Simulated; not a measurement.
# Se4Cu2Al2, r2SCAN: a self-consistent calculation at fixed positions

Program: an electronic-structure code (development build), plane waves with its own PAW datasets. The cell matches entry 1542202 of the Crystallography Open Database, at 1.033 times its volume per atom.

## Input

Lengths are in Å, energies in eV and positions fractional. Keys for the starting density, mixing and convergence are left out.

```yaml
crystal:
  lattice:
    - [0.0, 5.677641, 0.0]
    - [5.677641, 0.0, 0.0]
    - [2.83882, 2.83882, -5.519957]
  atoms:
    - { symbol: Se, position: [0.375, 0.385, 0.75] }
    - { symbol: Se, position: [0.615, 0.125, 0.25] }
    - { symbol: Se, position: [0.875, 0.865, 0.75] }
    - { symbol: Se, position: [0.135, 0.625, 0.25] }
    - { symbol: Cu, position: [0.0, 0.0, 0.0] }
    - { symbol: Cu, position: [0.75, 0.25, 0.5] }
    - { symbol: Al, position: [0.5, 0.5, 0.0] }
    - { symbol: Al, position: [0.25, 0.75, 0.5] }
kpoints:
  mp_grid: { grid: [4, 4, 3], shift: [0.0, 0.0, 0.5] }
magnetization:
  spin_polarized: false
scf:
  occupations: { method: fermi_dirac }
  lower_state_search: "off"
hamiltonian:
  pseudopotentials: { kind: paw }
  xc: r2scan
basis:
  ecutwfc: 500
```

## Result

- Free energy: -36261.7799 eV per cell, -4532.7225 eV per atom (its zero depends on the PAW datasets)
- Energy extrapolated to zero smearing: -36261.7799 eV per cell
- Valence electrons: 108
- k-points at the start of the run: 17
- Spin: not polarised

Electrons near each atom are the smooth valence density's integral over a sphere (radii in Å: Se 1.40, Cu 1.40, Al 1.40). The spheres may overlap, only waves up to 11 Å⁻¹ are summed, and the values aren't ionic charges.

| Atom | Electrons |
|---|---|
| Se 1 | 15.21 |
| Se 2 | 15.21 |
| Se 3 | 15.21 |
| Se 4 | 15.21 |
| Cu 5 | 18.47 |
| Cu 6 | 18.47 |
| Al 7 | 2.17 |
| Al 8 | 2.17 |

Long-wave Fourier components of the smooth valence density, as its integral over the cell times exp(-iG·r), in electrons:

| h k l | d, Å | Re | Im |
|---|---|---|---|
| 0 1 0 | 5.049 | 14.3 | -14.3 |
| 1 0 0 | 5.049 | 14.3 | 14.3 |
| 0 1 1 | 5.049 | 14.3 | 14.3 |
| 1 0 1 | 5.049 | 14.3 | -14.3 |
| 1 1 0 | 3.247 | 31.4 | 45.8 |
| 1 1 2 | 3.247 | 31.4 | -45.8 |
| 1 -1 1 | 3.247 | 31.4 | 45.8 |
| 1 -1 -1 | 3.247 | 31.4 | -45.8 |
| 0 1 2 | 3.088 | 15.4 | -15.4 |
| 0 1 -1 | 3.088 | 15.4 | 15.4 |
| 1 0 2 | 3.088 | 15.4 | 15.4 |
| 1 0 -1 | 3.088 | 15.4 | -15.4 |
| 0 2 1 | 2.839 | -12.7 | 0.00 |
| 2 0 1 | 2.839 | -12.7 | 0.00 |

This state isn't known to be the ground state.
